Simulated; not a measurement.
# Br6Ge2, a composed functional: a self-consistent calculation at fixed positions

Program: an electronic-structure code (development build), plane waves with its own PAW datasets. The cell is a known structure type with other elements put in, at an estimated volume, with no exact symmetry. It was generated, and needn't be a real material.

## Input

Lengths are in Å, energies in eV and positions fractional. Keys for the starting density, mixing and convergence are left out.

```yaml
crystal:
  lattice:
    - [-0.01884797, 7.36063508, 0.06821958]
    - [6.41372527, -3.69674332, -0.00779715]
    - [-2.02972217, 3.62845153, -6.10035875]
  atoms:
    - { symbol: Br, position: [0.742759, 0.991807, 0.990875] }
    - { symbol: Br, position: [0.262866, 0.003307, 0.002596] }
    - { symbol: Br, position: [0.300841, 0.166907, 0.555853] }
    - { symbol: Br, position: [0.685293, 0.824528, 0.450112] }
    - { symbol: Br, position: [0.179812, 0.556718, 0.20281] }
    - { symbol: Br, position: [0.813772, 0.441818, 0.807762] }
    - { symbol: Ge, position: [0.342587, 0.910633, 0.225721] }
    - { symbol: Ge, position: [0.663661, 0.085624, 0.766246] }
kpoints:
  mp_grid: { grid: [2, 2, 2], shift: [0, 0, 0] }
magnetization:
  spin_polarized: false
scf:
  occupations: { method: fermi_dirac, width: 0.1405 }
hamiltonian:
  pseudopotentials: { kind: paw }
  xc:
    exchange: hjs_pbesol
    correlation: pbesol
    exx: { coeff: 0.336, omega: 0.272 }
basis:
  ecutwfc: 420
```

## Result

The hybrid ran on the mesh above. Its free energy and density were then corrected to a 3×3×3 mesh, by adding the change that a PBEsol run showed between the two meshes.

- Free energy: -25082.0893 eV per cell, -3135.2612 eV per atom (its zero depends on the PAW datasets)
- Valence electrons: 70
- k-points at the start of the run: 8
- Spin: not polarised

Electrons near each atom are the smooth valence density's integral over a sphere (radii in Å: Br 1.40, Ge 1.40). The spheres may overlap, only waves up to 11 Å⁻¹ are summed, and the values aren't ionic charges.

| Atom | Electrons |
|---|---|
| Br 1 | 6.13 |
| Br 2 | 6.14 |
| Br 3 | 6.12 |
| Br 4 | 6.17 |
| Br 5 | 6.14 |
| Br 6 | 6.14 |
| Ge 7 | 13.14 |
| Ge 8 | 13.19 |

Long-wave Fourier components of the smooth valence density, as its integral over the cell times exp(-iG·r), in electrons:

| h k l | d, Å | Re | Im |
|---|---|---|---|
| 0 0 1 | 6.125 | 7.37 | 0.39 |
| 0 1 0 | 6.074 | 27.0 | 0.50 |
| 1 0 0 | 6.033 | -13.3 | 0.14 |
| 1 -1 1 | 5.996 | -13.5 | 0.07 |
| 1 -1 0 | 5.307 | -22.3 | 0.67 |
| 0 1 -1 | 5.218 | -13.6 | -0.53 |
| 1 0 1 | 5.212 | -23.6 | 0.16 |
| 0 1 1 | 3.759 | 20.1 | 0.75 |
| 1 0 -1 | 3.741 | 24.2 | -0.28 |
| 1 -2 1 | 3.700 | -9.43 | 0.26 |
| 1 -1 2 | 3.690 | 23.2 | -0.11 |
| 1 1 0 | 3.685 | -9.10 | -0.53 |
| 2 -1 1 | 3.680 | 28.8 | 0.02 |
| 1 -1 -1 | 3.219 | -4.90 | -0.84 |

This state isn't known to be the ground state.
